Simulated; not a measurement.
# Si2Ag2, r2SCAN: a self-consistent calculation at fixed positions

Program: an electronic-structure code (development build), plane waves with its own PAW datasets. The cell is a crystal's, with a point defect. It was generated, and needn't be a real material.

## Input

Lengths are in Å, energies in eV and positions fractional. Keys for the starting density, mixing and convergence are left out.

```yaml
crystal:
  lattice:
    - [-0.00997, 4.11634, 0.00683]
    - [4.127791, -0.00997, 0.009233]
    - [2.046925, 2.044318, -5.366284]
  atoms:
    - { symbol: Si, position: [0.41331, 0.274081, 0.193132] }
    - { symbol: Si, position: [0.617095, 0.603494, 0.786288] }
    - { symbol: Ag, position: [0.824005, 0.248705, 0.46835] }
    - { symbol: Ag, position: [0.228331, 0.74842, 0.505616] }
kpoints:
  mp_grid: { grid: [5, 5, 4], shift: [0.0, 0.0, 0.0] }
magnetization:
  spin_polarized: false
scf:
  occupations: { method: fermi_dirac }
  lower_state_search: "off"
hamiltonian:
  pseudopotentials: { kind: paw }
  xc: r2scan
basis:
  ecutwfc: 500
```

## Result

- Free energy: -16483.1481 eV per cell, -4120.7870 eV per atom (its zero depends on the PAW datasets)
- Energy extrapolated to zero smearing: -16483.1168 eV per cell
- Valence electrons: 46
- k-points at the start of the run: 51
- Spin: not polarised

Electrons near each atom are the smooth valence density's integral over a sphere (radii in Å: Si 1.40, Ag 1.40). The spheres may overlap, only waves up to 11 Å⁻¹ are summed, and the values aren't ionic charges.

| Atom | Electrons |
|---|---|
| Si 1 | 3.44 |
| Si 2 | 3.29 |
| Ag 3 | 18.20 |
| Ag 4 | 18.31 |

Long-wave Fourier components of the smooth valence density, as its integral over the cell times exp(-iG·r), in electrons:

| h k l | d, Å | Re | Im |
|---|---|---|---|
| 0 0 1 | 5.374 | -31.1 | -2.58 |
| 0 1 0 | 3.859 | -1.69 | -0.68 |
| 1 0 0 | 3.848 | 5.76 | -1.15 |
| 0 1 1 | 3.848 | -6.50 | -1.81 |
| 1 0 1 | 3.840 | -8.15 | 0.52 |
| 1 -1 0 | 2.922 | -21.7 | 3.23 |
| 1 1 1 | 2.908 | -22.5 | 2.43 |
| 0 1 -1 | 2.712 | 3.52 | 0.13 |
| 1 0 -1 | 2.707 | -8.70 | 2.22 |
| 0 1 2 | 2.700 | 5.26 | 0.93 |
| 1 0 2 | 2.698 | 2.03 | 0.04 |
| 0 0 2 | 2.687 | 21.1 | 3.55 |
| 1 -1 1 | 2.568 | 21.6 | -1.93 |
| 1 -1 -1 | 2.566 | 20.2 | -5.50 |

This state isn't known to be the ground state.
